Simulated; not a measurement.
# Cl6CoReSr2, r2SCAN: a self-consistent calculation at fixed positions

Program: an electronic-structure code (development build), plane waves with its own PAW datasets. The cell is a known structure type with other elements put in, at an estimated volume. It was generated, and needn't be a real material.

## Input

Lengths are in Å, energies in eV and positions fractional. Keys for the starting density, mixing and convergence are left out.

```yaml
crystal:
  lattice:
    - [0.0, 6.702019, 0.0]
    - [6.702019, 0.0, 0.0]
    - [3.35101, 3.35101, -4.789755]
  atoms:
    - { symbol: Cl, position: [0.2282, 0.2897, 0.0] }
    - { symbol: Cl, position: [0.2897, 0.7718, 0.0] }
    - { symbol: Cl, position: [0.7718, 0.7103, 0.0] }
    - { symbol: Cl, position: [0.7103, 0.2282, 0.0] }
    - { symbol: Co, position: [0.0, 0.0, 0.0] }
    - { symbol: Re, position: [0.5, 0.5, 0.0] }
    - { symbol: Sr, position: [0.75, 0.25, 0.5] }
    - { symbol: Sr, position: [0.25, 0.75, 0.5] }
    - { symbol: Cl, position: [0.2575, 0.2575, 0.485] }
    - { symbol: Cl, position: [0.7425, 0.7425, 0.515] }
kpoints:
  mp_grid: { grid: [4, 4, 4], shift: [0.0, 0.0, 0.0] }
magnetization:
  spin_polarized: false
scf:
  occupations: { method: gaussian, width: 0.0464 }
  lower_state_search: "off"
hamiltonian:
  pseudopotentials: { kind: paw }
  xc: r2scan
basis:
  ecutwfc: 500
```

## Result

- Free energy: -29633.9456 eV per cell, -2963.3946 eV per atom (its zero depends on the PAW datasets)
- Energy extrapolated to zero smearing: -29633.9329 eV per cell
- Valence electrons: 94
- k-points at the start of the run: 14
- Spin: not polarised

Electrons near each atom are the smooth valence density's integral over a sphere (radii in Å: Cl 1.28, Co 1.39, Re 1.40, Sr 1.40). The spheres may overlap, only waves up to 11 Å⁻¹ are summed, and the values aren't ionic charges.

| Atom | Electrons |
|---|---|
| Cl 1 | 6.42 |
| Cl 2 | 6.42 |
| Cl 3 | 6.42 |
| Cl 4 | 6.42 |
| Co 5 | 16.41 |
| Re 6 | 14.28 |
| Sr 7 | 7.88 |
| Sr 8 | 7.88 |
| Cl 9 | 6.40 |
| Cl 10 | 6.40 |

Long-wave Fourier components of the smooth valence density, as its integral over the cell times exp(-iG·r), in electrons:

| h k l | d, Å | Re | Im |
|---|---|---|---|
| 0 1 0 | 5.492 | 1.18 | 0.00 |
| 0 1 1 | 5.492 | 1.18 | 0.00 |
| 1 0 0 | 5.492 | 1.18 | 0.00 |
| 1 0 1 | 5.492 | 1.18 | 0.00 |
| 0 0 1 | 4.790 | 23.9 | 0.00 |
| 1 1 1 | 4.739 | 23.1 | 0.00 |
| 1 -1 0 | 4.739 | 23.1 | 0.00 |
| 1 1 0 | 3.369 | 24.3 | 0.00 |
| 1 1 2 | 3.369 | 24.3 | 0.00 |
| 1 -1 1 | 3.369 | 24.3 | 0.00 |
| 1 -1 -1 | 3.369 | 24.3 | 0.00 |
| 0 2 1 | 3.351 | 26.1 | 0.00 |
| 2 0 1 | 3.351 | 26.1 | 0.00 |
| 0 1 2 | 2.883 | 4.58 | 0.00 |

This state isn't known to be the ground state.
